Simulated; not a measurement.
# Ho2P2O8, a composed functional: a self-consistent calculation at fixed positions

Program: an electronic-structure code (development build), plane waves with its own PAW datasets. The cell is disordered. It was generated, and needn't be a real material.

## Input

Lengths are in Å, energies in eV and positions fractional. Keys for the starting density, mixing and convergence are left out.

```yaml
crystal:
  lattice:
    - [5.205104, -0.92877, 0.990431]
    - [-0.871794, 5.900643, 0.183355]
    - [0.284745, 0.191102, 5.207267]
  atoms:
    - { symbol: Ho, position: [0.301314, 0.787904, 0.321975] }
    - { symbol: Ho, position: [0.986924, 0.993489, 0.883237] }
    - { symbol: P, position: [0.419871, 0.593373, 0.803553] }
    - { symbol: P, position: [0.492215, 0.26273, 0.008748] }
    - { symbol: O, position: [0.325546, 0.295527, 0.404083] }
    - { symbol: O, position: [0.98237, 0.355292, 0.562362] }
    - { symbol: O, position: [0.762082, 0.232206, 0.229179] }
    - { symbol: O, position: [0.729686, 0.841685, 0.51464] }
    - { symbol: O, position: [0.124692, 0.381093, 0.131475] }
    - { symbol: O, position: [0.50743, 0.976291, 0.800315] }
    - { symbol: O, position: [0.999721, 0.114731, 0.369372] }
    - { symbol: O, position: [0.9196, 0.515983, 0.96218] }
kpoints:
  mp_grid: { grid: [4, 3, 4], shift: [0.0, 0.5, 0.5] }
magnetization:
  spin_polarized: false
scf:
  occupations: { method: cold, width: 0.146 }
  lower_state_search: "off"
hamiltonian:
  pseudopotentials: { kind: paw }
  xc: { exchange: { rpw86: 0.31, b88: 0.69 }, correlation: pbe }
basis:
  ecutwfc: 420
```

## Result

- Free energy: -28780.5306 eV per cell, -2398.3775 eV per atom (its zero depends on the PAW datasets)
- Energy extrapolated to zero smearing: -28780.5507 eV per cell
- Valence electrons: 100
- k-points at the start of the run: 24
- Spin: not polarised

Electrons near each atom are the smooth valence density's integral over a sphere (radii in Å: Ho 1.40, P 1.39, O 0.95). The spheres may overlap, only waves up to 11 Å⁻¹ are summed, and the values aren't ionic charges.

| Atom | Electrons |
|---|---|
| Ho 1 | 18.81 |
| Ho 2 | 18.80 |
| P 3 | 4.42 |
| P 4 | 4.49 |
| O 5 | 5.41 |
| O 6 | 5.35 |
| O 7 | 5.42 |
| O 8 | 5.48 |
| O 9 | 5.49 |
| O 10 | 5.49 |
| O 11 | 5.43 |
| O 12 | 5.38 |

Long-wave Fourier components of the smooth valence density, as its integral over the cell times exp(-iG·r), in electrons:

| h k l | d, Å | Re | Im |
|---|---|---|---|
| 0 1 0 | 5.625 | 17.5 | 0.16 |
| 0 0 1 | 5.029 | 2.49 | -8.14 |
| 1 0 0 | 4.943 | 16.4 | -11.0 |
| 1 -1 0 | 4.525 | -3.66 | 15.5 |
| 1 0 1 | 4.101 | -4.60 | 11.8 |
| 0 1 1 | 4.040 | 2.07 | 3.05 |
| 1 -1 1 | 3.598 | 8.41 | 9.37 |
| 0 1 -1 | 3.513 | 2.42 | -12.1 |
| 1 1 0 | 3.224 | 12.8 | -7.65 |
| 1 -1 -1 | 3.170 | 2.06 | -24.0 |
| 1 0 -1 | 3.139 | 23.1 | -0.51 |
| 1 1 1 | 3.088 | -0.97 | -2.60 |
| 1 -2 0 | 2.887 | 11.7 | 11.7 |
| 0 2 0 | 2.812 | -0.47 | 15.4 |

This state isn't known to be the ground state.
